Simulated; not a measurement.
# PrSi2Ag2, PBE: a self-consistent calculation at fixed positions

Program: an electronic-structure code (development build), plane waves with its own PAW datasets. The cell is a known structure type with other elements put in, then strained and with its atoms displaced. It was generated, and needn't be a real material.

## Input

Lengths are in Å, energies in eV and positions fractional. Keys for the starting density, mixing and convergence are left out.

```yaml
crystal:
  lattice:
    - [0.010356, 4.13928, -0.026703]
    - [4.117028, 0.010356, 0.024467]
    - [2.03193, 2.109482, -5.362401]
  atoms:
    - { symbol: Pr, position: [0.969341, 0.935893, 0.027276] }
    - { symbol: Si, position: [0.412024, 0.43682, 0.195875] }
    - { symbol: Si, position: [0.630013, 0.544839, 0.804032] }
    - { symbol: Ag, position: [0.715962, 0.245212, 0.520079] }
    - { symbol: Ag, position: [0.294384, 0.73533, 0.458283] }
kpoints:
  mp_grid: { grid: [5, 5, 4], shift: [0.5, 0.0, 0.0] }
magnetization:
  spin_polarized: false
scf:
  occupations: { method: fermi_dirac }
  lower_state_search: "off"
hamiltonian:
  pseudopotentials: { kind: paw }
  xc: pbe
basis:
  ecutwfc: 420
```

## Result

- Free energy: -23387.6198 eV per cell, -4677.5240 eV per atom (its zero depends on the PAW datasets)
- Energy extrapolated to zero smearing: -23387.4091 eV per cell
- Valence electrons: 59
- k-points at the start of the run: 51
- Spin: not polarised

Electrons near each atom are the smooth valence density's integral over a sphere (radii in Å: Pr 1.40, Si 1.40, Ag 1.40). The spheres may overlap, only waves up to 11 Å⁻¹ are summed, and the values aren't ionic charges.

| Atom | Electrons |
|---|---|
| Pr 1 | 10.51 |
| Si 2 | 3.90 |
| Si 3 | 3.65 |
| Ag 4 | 18.29 |
| Ag 5 | 18.36 |

Long-wave Fourier components of the smooth valence density, as its integral over the cell times exp(-iG·r), in electrons:

| h k l | d, Å | Re | Im |
|---|---|---|---|
| 0 0 1 | 5.361 | -20.9 | -3.87 |
| 1 0 1 | 3.878 | 5.86 | 0.67 |
| 0 1 0 | 3.859 | 2.42 | 2.72 |
| 1 0 0 | 3.845 | -2.68 | 2.10 |
| 0 1 1 | 3.828 | 11.4 | 2.47 |
| 1 1 1 | 2.926 | -17.9 | -0.35 |
| 1 -1 0 | 2.911 | -16.6 | 0.77 |
| 1 0 2 | 2.723 | 8.31 | -0.39 |
| 0 1 -1 | 2.715 | 0.10 | 2.62 |
| 1 0 -1 | 2.688 | 14.6 | 0.62 |
| 0 1 2 | 2.683 | -3.83 | -1.53 |
| 0 0 2 | 2.680 | 24.4 | 1.29 |
| 1 -1 1 | 2.577 | 27.0 | -2.34 |
| 1 1 2 | 2.569 | 25.9 | 4.64 |

This state isn't known to be the ground state.
